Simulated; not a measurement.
# NOs2In, PBEsol: a self-consistent calculation at fixed positions

Program: an electronic-structure code (development build), plane waves with its own PAW datasets. The cell is a known structure type with other elements put in, then strained and with its atoms displaced. It was generated, and needn't be a real material.

## Input

Lengths are in Å, energies in eV and positions fractional. Keys for the starting density, mixing and convergence are left out.

```yaml
crystal:
  lattice:
    - [-0.001273, 2.991138, 3.000187]
    - [3.000356, 0.000156, 2.998759]
    - [2.994954, 2.984306, 0.005558]
  atoms:
    - { symbol: "N", position: [0.558729, 0.521363, 0.403529] }
    - { symbol: Os, position: [0.30888, 0.219575, 0.16628] }
    - { symbol: Os, position: [0.79917, 0.692554, 0.777813] }
    - { symbol: In, position: [0.013327, 0.009094, 0.924148] }
kpoints:
  mp_grid: { grid: [5, 5, 5], shift: [0.0, 0.0, 0.0] }
magnetization:
  spin_polarized: false
scf:
  occupations: { method: cold, width: 0.1404 }
  lower_state_search: "off"
hamiltonian:
  pseudopotentials: { kind: paw }
  xc: pbesol
basis:
  ecutwfc: 420
```

## Result

- Free energy: -28398.2160 eV per cell, -7099.5540 eV per atom (its zero depends on the PAW datasets)
- Energy extrapolated to zero smearing: -28398.2183 eV per cell
- Valence electrons: 50
- k-points at the start of the run: 63
- Spin: not polarised

Electrons near each atom are the smooth valence density's integral over a sphere (radii in Å: N 1.02, Os 1.40, In 1.40). The spheres may overlap, only waves up to 11 Å⁻¹ are summed, and the values aren't ionic charges.

| Atom | Electrons |
|---|---|
| N 1 | 4.47 |
| Os 2 | 14.95 |
| Os 3 | 15.10 |
| In 4 | 12.49 |

Long-wave Fourier components of the smooth valence density, as its integral over the cell times exp(-iG·r), in electrons:

| h k l | d, Å | Re | Im |
|---|---|---|---|
| 1 0 0 | 3.461 | 4.48 | 0.81 |
| 1 1 1 | 3.459 | -0.41 | 1.89 |
| 0 1 0 | 3.459 | 3.20 | -0.55 |
| 0 0 1 | 3.451 | 11.6 | 3.14 |
| 0 1 1 | 2.998 | -5.93 | -3.07 |
| 1 1 0 | 2.997 | -7.60 | -1.49 |
| 1 0 1 | 2.988 | -6.77 | 6.49 |
| 1 2 1 | 2.121 | 17.3 | 5.59 |
| 1 -1 0 | 2.119 | 16.4 | -7.18 |
| 2 1 1 | 2.118 | 17.7 | -1.77 |
| 1 0 -1 | 2.118 | 14.8 | -9.61 |
| 1 1 2 | 2.114 | 14.1 | 7.65 |
| 0 1 -1 | 2.113 | 16.2 | -2.92 |
| 0 2 1 | 1.809 | 1.08 | -0.05 |

This state isn't known to be the ground state.
